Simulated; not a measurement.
# LaBAl2Ru2, PBE: a self-consistent calculation at fixed positions

Program: an electronic-structure code (development build), plane waves with its own PAW datasets. The cell matches entry 4315144 of the Crystallography Open Database, at 1.018 times its volume per atom.

## Input

Lengths are in Å, energies in eV and positions fractional. Keys for the starting density, mixing and convergence are left out.

```yaml
crystal:
  lattice:
    - [4.235798, 0.0, 0.0]
    - [0.0, 4.235798, 0.0]
    - [0.0, 0.0, 5.695315]
  atoms:
    - { symbol: La, position: [0.0, 0.0, 0.5] }
    - { symbol: B, position: [0.0, 0.0, 0.0] }
    - { symbol: Al, position: [0.5, 0.5, 0.2537] }
    - { symbol: Al, position: [0.5, 0.5, 0.7463] }
    - { symbol: Ru, position: [0.0, 0.5, 0.0] }
    - { symbol: Ru, position: [0.5, 0.0, 0.0] }
kpoints:
  mp_grid: { grid: [4, 4, 3], shift: [0.0, 0.0, 0.0] }
magnetization:
  spin_polarized: false
scf:
  occupations: { method: fermi_dirac }
  lower_state_search: "off"
hamiltonian:
  pseudopotentials: { kind: paw }
  xc: pbe
basis:
  ecutwfc: 420
```

## Result

- Free energy: -19242.1695 eV per cell, -3207.0282 eV per atom (its zero depends on the PAW datasets)
- Energy extrapolated to zero smearing: -19242.1324 eV per cell
- Valence electrons: 52
- k-points at the start of the run: 12
- Spin: not polarised

Electrons near each atom are the smooth valence density's integral over a sphere (radii in Å: La 1.40, B 1.15, Al 1.40, Ru 1.40). The spheres may overlap, only waves up to 11 Å⁻¹ are summed, and the values aren't ionic charges.

| Atom | Electrons |
|---|---|
| La 1 | 8.21 |
| B 2 | 3.08 |
| Al 3 | 2.36 |
| Al 4 | 2.36 |
| Ru 5 | 15.42 |
| Ru 6 | 15.42 |

Long-wave Fourier components of the smooth valence density, as its integral over the cell times exp(-iG·r), in electrons:

| h k l | d, Å | Re | Im |
|---|---|---|---|
| 0 0 1 | 5.695 | 21.9 | 0.00 |
| 0 1 0 | 4.236 | 5.66 | 0.00 |
| 1 0 0 | 4.236 | 5.66 | 0.00 |
| 0 1 1 | 3.399 | -3.20 | 0.00 |
| 0 1 -1 | 3.399 | -3.20 | 0.00 |
| 1 0 1 | 3.399 | -3.20 | 0.00 |
| 1 0 -1 | 3.399 | -3.20 | 0.00 |
| 1 1 0 | 2.995 | -13.0 | 0.00 |
| 1 -1 0 | 2.995 | -13.0 | 0.00 |
| 0 0 2 | 2.848 | 22.2 | 0.00 |
| 1 1 1 | 2.651 | -19.1 | 0.00 |
| 1 1 -1 | 2.651 | -19.1 | 0.00 |
| 1 -1 1 | 2.651 | -19.1 | 0.00 |
| 1 -1 -1 | 2.651 | -19.1 | 0.00 |

This state isn't known to be the ground state.
